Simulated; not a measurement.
# O2Pa2Br6, r2SCAN: a self-consistent calculation at fixed positions

Program: an electronic-structure code (development build), plane waves with its own PAW datasets. The cell is a known structure type with other elements put in, at an estimated volume, with no exact symmetry. It was generated, and needn't be a real material.

## Input

Lengths are in Å, energies in eV and positions fractional. Keys for the starting density, mixing and convergence are left out.

```yaml
crystal:
  lattice:
    - [3.03e-06, 3.81046321, -0.00056344]
    - [8.31968915, -1.90522604, 0.0022416]
    - [3.68513076, 0.00124725, -8.41058429]
  atoms:
    - { symbol: O, position: [0.728605, 0.45536, 0.574154] }
    - { symbol: O, position: [0.268365, 0.526546, 0.424703] }
    - { symbol: Pa, position: [0.199872, 0.392916, 0.681029] }
    - { symbol: Pa, position: [0.819948, 0.613371, 0.311564] }
    - { symbol: Br, position: [0.341358, 0.656921, 0.749569] }
    - { symbol: Br, position: [0.662624, 0.339704, 0.249757] }
    - { symbol: Br, position: [0.618094, 0.2295, 0.93761] }
    - { symbol: Br, position: [0.356285, 0.760039, 0.0673] }
    - { symbol: Br, position: [0.035805, 0.097839, 0.652383] }
    - { symbol: Br, position: [0.948637, 0.90001, 0.348501] }
kpoints:
  mp_grid: { grid: [5, 3, 2], shift: [0.0, 0.0, 0.5] }
magnetization:
  spin_polarized: false
scf:
  occupations: { method: cold, width: 0.0424 }
  lower_state_search: "off"
hamiltonian:
  pseudopotentials: { kind: paw }
  xc: r2scan
basis:
  ecutwfc: 500
```

## Result

- Free energy: -45225.8447 eV per cell, -4522.5845 eV per atom (its zero depends on the PAW datasets)
- Energy extrapolated to zero smearing: -45225.8447 eV per cell
- Valence electrons: 80
- k-points at the start of the run: 15
- Spin: not polarised

Electrons near each atom are the smooth valence density's integral over a sphere (radii in Å: O 0.95, Pa 1.40, Br 1.40). The spheres may overlap, only waves up to 11 Å⁻¹ are summed, and the values aren't ionic charges.

| Atom | Electrons |
|---|---|
| O 1 | 5.92 |
| O 2 | 5.91 |
| Pa 3 | 10.03 |
| Pa 4 | 9.96 |
| Br 5 | 6.22 |
| Br 6 | 6.19 |
| Br 7 | 6.14 |
| Br 8 | 6.18 |
| Br 9 | 6.18 |
| Br 10 | 6.19 |

Long-wave Fourier components of the smooth valence density, as its integral over the cell times exp(-iG·r), in electrons:

| h k l | d, Å | Re | Im |
|---|---|---|---|
| 0 0 1 | 8.412 | -14.9 | -0.37 |
| 0 1 0 | 7.621 | -23.2 | -0.35 |
| 0 1 1 | 7.286 | 25.6 | 0.72 |
| 0 1 -1 | 4.775 | -0.44 | 0.41 |
| 0 1 2 | 4.530 | -2.18 | -0.46 |
| 0 0 2 | 4.206 | -9.70 | -0.64 |
| 0 2 1 | 4.153 | -18.1 | -1.10 |
| 0 2 0 | 3.811 | 2.89 | 0.37 |
| 1 -1 0 | 3.697 | 0.76 | -0.05 |
| 1 0 0 | 3.697 | 1.49 | -0.32 |
| 0 2 2 | 3.643 | 7.28 | 0.97 |
| 1 0 1 | 3.513 | 2.12 | -1.00 |
| 1 -1 -1 | 3.512 | 2.94 | -1.14 |
| 1 -1 1 | 3.270 | -20.3 | -0.20 |

This state isn't known to be the ground state.
